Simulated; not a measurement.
# Fe3Rb, a composed functional: a self-consistent calculation at fixed positions

Program: an electronic-structure code (development build), plane waves with its own PAW datasets. The cell is a known structure type with other elements put in, at an estimated volume. It was generated, and needn't be a real material.

## Input

Lengths are in Å, energies in eV and positions fractional. Keys for the starting density, mixing and convergence are left out.

```yaml
crystal:
  lattice:
    - [4.466943, 0.0, 0.0]
    - [0.0, 4.466943, 0.0]
    - [0.0, 0.0, 4.466943]
  atoms:
    - { symbol: Fe, position: [0.0, 0.5, 0.5], spin: 4.0 }
    - { symbol: Fe, position: [0.5, 0.0, 0.5], spin: -4.0 }
    - { symbol: Fe, position: [0.5, 0.5, 0.0], spin: 4.0 }
    - { symbol: Rb, position: [0.0, 0.0, 0.0] }
kpoints:
  mp_grid: { grid: [2, 2, 2], shift: [0, 0, 0] }
magnetization:
  spin_polarized: true
scf:
  occupations: { method: fermi_dirac }
hamiltonian:
  pseudopotentials: { kind: paw }
  xc: { preset: r2scan0, exx: 0.17 }
basis:
  ecutwfc: 500
```

## Result

The hybrid ran on the mesh above. Its free energy and density were then corrected to a 4×4×4 mesh, by adding the change that an r2SCAN run showed between the two meshes.

- Free energy: -16725.2236 eV per cell, -4181.3059 eV per atom (its zero depends on the PAW datasets)
- Valence electrons: 57
- Spin: collinear
- Total spin moment of the cell: about 3.1 μB

Electrons near each atom are the smooth valence density's integral over a sphere (radii in Å: Fe 1.40, Rb 1.40). The spheres may overlap, only waves up to 11 Å⁻¹ are summed, and the values aren't ionic charges. The spin moments are the program's own, from other spheres that don't overlap.

| Atom | Electrons | Spin moment, μB |
|---|---|---|
| Fe 1 | 15.00 | 3.36 |
| Fe 2 | 15.01 | -3.33 |
| Fe 3 | 15.00 | 3.39 |
| Rb 4 | 7.62 | 0.02 |

Long-wave Fourier components of the smooth valence density, as its integral over the cell times exp(-iG·r), in electrons:

| h k l | d, Å | Re | Im |
|---|---|---|---|
| 0 0 1 | 4.467 | -7.53 | 0.00 |
| 0 1 0 | 4.467 | -7.47 | 0.00 |
| 1 0 0 | 4.467 | -7.53 | 0.00 |
| 0 1 1 | 3.159 | -7.25 | 0.00 |
| 0 1 -1 | 3.159 | -7.25 | 0.00 |
| 1 0 1 | 3.159 | -7.32 | 0.00 |
| 1 0 -1 | 3.159 | -7.32 | 0.00 |
| 1 1 0 | 3.159 | -7.26 | 0.00 |
| 1 -1 0 | 3.159 | -7.27 | 0.00 |
| 1 1 1 | 2.579 | 34.3 | 0.00 |
| 1 1 -1 | 2.579 | 34.3 | 0.00 |
| 1 -1 1 | 2.579 | 34.3 | 0.00 |
| 1 -1 -1 | 2.579 | 34.3 | 0.00 |
| 0 0 2 | 2.233 | 30.6 | 0.00 |

This state isn't known to be the ground state.
